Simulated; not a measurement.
# N2Ti2I, RPBE +U: a self-consistent calculation at fixed positions

Program: an electronic-structure code (development build), plane waves with its own PAW datasets. The cell is a crystal's, with a point defect. It was generated, and needn't be a real material.

## Input

Lengths are in Å, energies in eV and positions fractional. Keys for the starting density, mixing and convergence are left out.

```yaml
crystal:
  lattice:
    - [3.966868, -0.009723, -0.104186]
    - [-0.008672, 3.558036, -0.033823]
    - [-0.236738, -0.086169, 8.917424]
  atoms:
    - { symbol: "N", position: [0.988052, 0.993771, 0.981402] }
    - { symbol: "N", position: [0.498195, 0.436096, 0.03765] }
    - { symbol: Ti, position: [0.998449, 0.499771, 0.108815], spin: 1, spin_axis: [-0.02654, -0.00966, 0.9996] }
    - { symbol: Ti, position: [0.483361, 0.969554, 0.914167], spin: -1, spin_axis: [-0.02654, -0.00966, 0.9996] }
    - { symbol: I, position: [0.437655, 0.491823, 0.65168] }
kpoints:
  mp_grid: { grid: [5, 5, 2], shift: [0.0, 0.0, 0.0] }
magnetization:
  noncollinear: true
  spin_orbit: false
scf:
  occupations: { method: fermi_dirac }
hamiltonian:
  pseudopotentials: { kind: paw }
  xc: rpbe
  hubbard:
    projectors: all-electron-ortho-atomic
    sites: [{ species: Ti, l: d, u: 2.19, j: 0.81 }]
basis:
  ecutwfc: 420
```

## Result

- Free energy: -13303.0584 eV per cell, -2660.6117 eV per atom (its zero depends on the PAW datasets)
- Energy extrapolated to zero smearing: -13303.0561 eV per cell
- Valence electrons: 51
- k-points at the start of the run: 50
- Spin: spinor wavefunctions
- Total spin moment of the cell: about (0.0, 0.0, 1.0) μB

Electrons near each atom are the smooth valence density's integral over a sphere (radii in Å: N 1.02, Ti 1.40, I 1.40). The spheres may overlap, only waves up to 11 Å⁻¹ are summed, and the values aren't ionic charges. The spin moments are the program's own, under a smooth weight round each atom that overlaps its neighbours', so an atom can show some of a neighbour's spin and they needn't add up to the total.

| Atom | Electrons | Spin moment (x, y, z), μB |
|---|---|---|
| N 1 | 4.90 | 0.00, 0.00, 0.02 |
| N 2 | 4.92 | 0.00, 0.00, 0.01 |
| Ti 3 | 11.05 | -0.02, -0.01, 0.70 |
| Ti 4 | 11.11 | 0.00, 0.00, 0.01 |
| I 5 | 15.13 | 0.00, 0.00, 0.00 |

Eigenvalues of the Hubbard occupation matrices (spin and orbital together):

- Ti 3 3d: 0.06 0.12 0.13 0.13 0.15 0.17 0.17 0.31 0.36 0.88
- Ti 4 3d: 0.16 0.16 0.18 0.20 0.20 0.20 0.30 0.31 0.36 0.36

Long-wave Fourier components of the smooth valence density, as its integral over the cell times exp(-iG·r), in electrons:

| h k l | d, Å | Re | Im |
|---|---|---|---|
| 0 0 1 | 8.907 | 18.4 | 11.2 |
| 0 0 2 | 4.453 | 10.1 | -14.4 |
| 1 0 0 | 3.963 | -11.3 | -5.23 |
| 1 0 -1 | 3.694 | 1.68 | 19.1 |
| 0 1 0 | 3.558 | -11.6 | -0.47 |
| 1 0 1 | 3.551 | 9.70 | -14.3 |
| 0 1 -1 | 3.326 | 7.86 | -0.80 |
| 0 1 1 | 3.282 | 6.41 | 1.38 |
| 1 0 -2 | 3.041 | 4.60 | 3.32 |
| 0 0 3 | 2.969 | 12.1 | 2.22 |
| 1 0 2 | 2.886 | -1.36 | -0.99 |
| 0 1 -2 | 2.806 | 7.69 | -24.0 |
| 0 1 2 | 2.754 | 3.16 | 23.1 |
| 1 -1 0 | 2.655 | 1.44 | 2.42 |

This state isn't known to be the ground state.
